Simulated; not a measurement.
# B4Sc2W4, PBE: a self-consistent calculation at fixed positions

Program: an electronic-structure code (development build), plane waves with its own PAW datasets. The cell is a known structure type with other elements put in, then strained and with its atoms displaced. It was generated, and needn't be a real material.

## Input

Lengths are in Å, energies in eV and positions fractional. Keys for the starting density, mixing and convergence are left out.

```yaml
crystal:
  lattice:
    - [6.008842, -0.000175, 0.003322]
    - [-0.000175, 6.00916, 0.000499]
    - [0.001846, 0.000278, 3.341154]
  atoms:
    - { symbol: B, position: [0.389782, 0.89136, 0.996195] }
    - { symbol: B, position: [0.111158, 0.391959, 0.004723] }
    - { symbol: B, position: [0.60928, 0.108762, 0.003138] }
    - { symbol: B, position: [0.892106, 0.602141, 0.012701] }
    - { symbol: Sc, position: [0.996221, 0.995973, 0.992739] }
    - { symbol: Sc, position: [0.50375, 0.500798, 0.994828] }
    - { symbol: W, position: [0.189067, 0.684357, 0.49053] }
    - { symbol: W, position: [0.315268, 0.184083, 0.490486] }
    - { symbol: W, position: [0.814334, 0.315918, 0.505171] }
    - { symbol: W, position: [0.687239, 0.815741, 0.499744] }
kpoints:
  mp_grid: { grid: [3, 3, 5], shift: [0.5, 0.5, 0.0] }
magnetization:
  spin_polarized: false
scf:
  occupations: { method: fermi_dirac }
  lower_state_search: "off"
hamiltonian:
  pseudopotentials: { kind: paw }
  xc: pbe
basis:
  ecutwfc: 420
```

## Result

- Free energy: -46437.0450 eV per cell, -4643.7045 eV per atom (its zero depends on the PAW datasets)
- Energy extrapolated to zero smearing: -46436.9790 eV per cell
- Valence electrons: 90
- k-points at the start of the run: 23
- Spin: not polarised

Electrons near each atom are the smooth valence density's integral over a sphere (radii in Å: B 1.15, Sc 1.40, W 1.40). The spheres may overlap, only waves up to 11 Å⁻¹ are summed, and the values aren't ionic charges.

| Atom | Electrons |
|---|---|
| B 1 | 3.04 |
| B 2 | 3.05 |
| B 3 | 3.04 |
| B 4 | 3.06 |
| Sc 5 | 10.36 |
| Sc 6 | 10.38 |
| W 7 | 12.56 |
| W 8 | 12.54 |
| W 9 | 12.56 |
| W 10 | 12.56 |

Long-wave Fourier components of the smooth valence density, as its integral over the cell times exp(-iG·r), in electrons:

| h k l | d, Å | Re | Im |
|---|---|---|---|
| 0 1 0 | 6.009 | -0.07 | 0.23 |
| 1 0 0 | 6.009 | -0.19 | 0.37 |
| 1 -1 0 | 4.249 | 5.25 | -0.07 |
| 1 1 0 | 4.249 | 5.46 | 0.12 |
| 0 0 1 | 3.341 | -12.4 | -0.37 |
| 0 2 0 | 3.005 | -5.75 | 0.30 |
| 2 0 0 | 3.004 | -6.63 | 0.38 |
| 1 0 1 | 2.921 | -0.82 | 0.33 |
| 0 1 1 | 2.920 | 0.17 | 0.24 |
| 0 1 -1 | 2.920 | -0.27 | 0.02 |
| 1 0 -1 | 2.919 | 1.04 | 0.19 |
| 1 -2 0 | 2.687 | 14.6 | -0.19 |
| 2 -1 0 | 2.687 | -13.8 | 0.64 |
| 1 2 0 | 2.687 | -14.3 | 0.87 |

This state isn't known to be the ground state.
